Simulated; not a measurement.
# Si4Ru3Er2, PBE: a self-consistent calculation at fixed positions

Program: an electronic-structure code (development build), plane waves with its own PAW datasets. The cell is a crystal's, with a point defect. It was generated, and needn't be a real material.

## Input

Lengths are in Å, energies in eV and positions fractional. Keys for the starting density, mixing and convergence are left out.

```yaml
crystal:
  lattice:
    - [-2.029347, 6.084669, 4.945496]
    - [4.056094, -0.000442, -0.000523]
    - [2.028464, 2.024948, -4.941827]
  atoms:
    - { symbol: Si, position: [0.181041, 0.364279, 0.414682] }
    - { symbol: Si, position: [0.675196, 0.38232, 0.91533] }
    - { symbol: Si, position: [0.310104, 0.62112, 0.066622] }
    - { symbol: Si, position: [0.821148, 0.634408, 0.575785] }
    - { symbol: Ru, position: [0.87594, 0.278629, 0.35707] }
    - { symbol: Ru, position: [0.119549, 0.721317, 0.637638] }
    - { symbol: Ru, position: [0.622534, 0.775442, 0.116998] }
    - { symbol: Er, position: [0.99504, 0.020771, 0.026148] }
    - { symbol: Er, position: [0.487885, 0.97074, 0.49592] }
kpoints:
  mp_grid: { grid: [3, 5, 4], shift: [0.0, 0.5, 0.5] }
magnetization:
  spin_polarized: false
scf:
  occupations: { method: fermi_dirac }
  lower_state_search: "off"
hamiltonian:
  pseudopotentials: { kind: paw }
  xc: pbe
basis:
  ecutwfc: 420
```

## Result

- Free energy: -44356.4848 eV per cell, -4928.4983 eV per atom (its zero depends on the PAW datasets)
- Energy extrapolated to zero smearing: -44355.8879 eV per cell
- Valence electrons: 108
- k-points at the start of the run: 30
- Spin: not polarised

Electrons near each atom are the smooth valence density's integral over a sphere (radii in Å: Si 1.40, Ru 1.40, Er 1.40). The spheres may overlap, only waves up to 11 Å⁻¹ are summed, and the values aren't ionic charges.

| Atom | Electrons |
|---|---|
| Si 1 | 3.79 |
| Si 2 | 3.76 |
| Si 3 | 3.60 |
| Si 4 | 3.94 |
| Ru 5 | 15.44 |
| Ru 6 | 15.41 |
| Ru 7 | 15.37 |
| Er 8 | 20.05 |
| Er 9 | 19.98 |

Long-wave Fourier components of the smooth valence density, as its integral over the cell times exp(-iG·r), in electrons:

| h k l | d, Å | Re | Im |
|---|---|---|---|
| 1 0 0 | 7.505 | 10.8 | 9.45 |
| 0 0 1 | 5.112 | -7.17 | -12.6 |
| 1 0 -1 | 4.942 | -2.40 | 5.02 |
| 1 -1 -1 | 3.753 | 26.5 | 14.6 |
| 2 0 0 | 3.753 | 29.4 | -8.13 |
| 0 1 0 | 3.752 | 25.3 | 12.2 |
| 1 0 1 | 3.750 | 28.0 | 10.6 |
| 1 -1 0 | 3.568 | -11.5 | 13.1 |
| 0 1 1 | 3.568 | -6.43 | -1.38 |
| 2 0 -1 | 3.555 | -10.2 | -6.80 |
| 2 -1 -1 | 3.179 | 7.99 | -1.58 |
| 1 1 0 | 3.178 | 3.31 | -11.2 |
| 2 -1 0 | 2.868 | 4.21 | 0.10 |
| 1 1 1 | 2.867 | 3.15 | 0.81 |

This state isn't known to be the ground state.
